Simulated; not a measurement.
# Co2O4, PBE +U with spin-orbit coupling: a self-consistent calculation at fixed positions

Program: an electronic-structure code (development build), plane waves with its own PAW datasets. The cell is a known structure type with other elements put in, at an estimated volume. It was generated, and needn't be a real material. It carries a charge of -1 e.

## Input

Lengths are in Å, energies in eV and positions fractional. Keys for the starting density, mixing and convergence are left out.

```yaml
crystal:
  lattice:
    - [4.346225, 0.0, 0.0]
    - [0.0, 4.346225, 0.0]
    - [0.0, 0.0, 3.000933]
  atoms:
    - { symbol: Co, position: [0.0, 0.0, 0.0], spin: 3, spin_axis: [0.67668, 0.00038, 0.73627] }
    - { symbol: Co, position: [0.5, 0.5, 0.5], spin: 3, spin_axis: [0.67668, 0.00038, 0.73627] }
    - { symbol: O, position: [0.3053, 0.3053, 0.0] }
    - { symbol: O, position: [0.1947, 0.8053, 0.5] }
    - { symbol: O, position: [0.6947, 0.6947, 0.0] }
    - { symbol: O, position: [0.8053, 0.1947, 0.5] }
kpoints:
  mp_grid: { grid: [4, 4, 6], shift: [0.0, 0.0, 0.5] }
magnetization:
  noncollinear: true
  spin_orbit: true
scf:
  occupations: { method: fermi_dirac }
hamiltonian:
  pseudopotentials: { kind: paw_fr }
  xc: pbe
  hubbard:
    projectors: all-electron-ortho-atomic
    sites: [{ species: Co, l: d, u_eff: 1.2 }]
total_charge: -1
basis:
  ecutwfc: 420
```

## Result

- Free energy: -12506.4888 eV per cell, -2084.4148 eV per atom (its zero depends on the PAW datasets)
- Energy extrapolated to zero smearing: -12506.4314 eV per cell
- Valence electrons: 59
- k-points at the start of the run: 48
- Spin: spinor wavefunctions
- Total spin moment of the cell: about (1.4, 0.0, 0.0) μB

Electrons near each atom are the smooth valence density's integral over a sphere (radii in Å: Co 1.39, O 0.95). The spheres may overlap, only waves up to 11 Å⁻¹ are summed, and the values aren't ionic charges. The spin moments are the program's own, under a smooth weight round each atom that overlaps its neighbours', so an atom can show some of a neighbour's spin and they needn't add up to the total.

| Atom | Electrons | Spin moment (x, y, z), μB |
|---|---|---|
| Co 1 | 17.94 | 0.53, 0.01, -0.01 |
| Co 2 | 17.94 | 0.53, 0.00, -0.01 |
| O 3 | 5.69 | 0.16, 0.00, 0.00 |
| O 4 | 5.69 | 0.16, 0.00, 0.00 |
| O 5 | 5.69 | 0.16, 0.00, 0.00 |
| O 6 | 5.69 | 0.16, 0.00, 0.00 |

Eigenvalues of the Hubbard occupation matrices (spin and orbital together):

- Co 1 3d: 0.39 0.43 0.49 0.49 0.75 0.89 0.97 0.97 0.98 1.00
- Co 2 3d: 0.39 0.43 0.49 0.49 0.75 0.89 0.97 0.97 0.98 1.00

Long-wave Fourier components of the smooth valence density, as the integral over the cell of the density times exp(-iG·r), in electrons:

| h k l | d, Å | Re | Im |
|---|---|---|---|
| 1 1 0 | 3.073 | 27.1 | 0.00 |
| 1 -1 0 | 3.073 | 27.1 | 0.00 |
| 0 1 1 | 2.470 | 17.1 | 0.00 |
| 0 1 -1 | 2.470 | 17.1 | 0.00 |
| 1 0 1 | 2.470 | 17.1 | 0.00 |
| 1 0 -1 | 2.470 | 17.1 | 0.00 |
| 0 2 0 | 2.173 | 10.3 | 0.00 |
| 2 0 0 | 2.173 | 10.3 | 0.00 |
| 1 1 1 | 2.147 | -11.6 | 0.00 |
| 1 1 -1 | 2.147 | -11.6 | 0.00 |
| 1 -1 1 | 2.147 | 11.6 | 0.00 |
| 1 -1 -1 | 2.147 | 11.6 | 0.00 |
| 1 2 0 | 1.944 | 6.98 | 0.00 |
| 1 -2 0 | 1.944 | -6.98 | 0.00 |

This state isn't known to be the ground state.
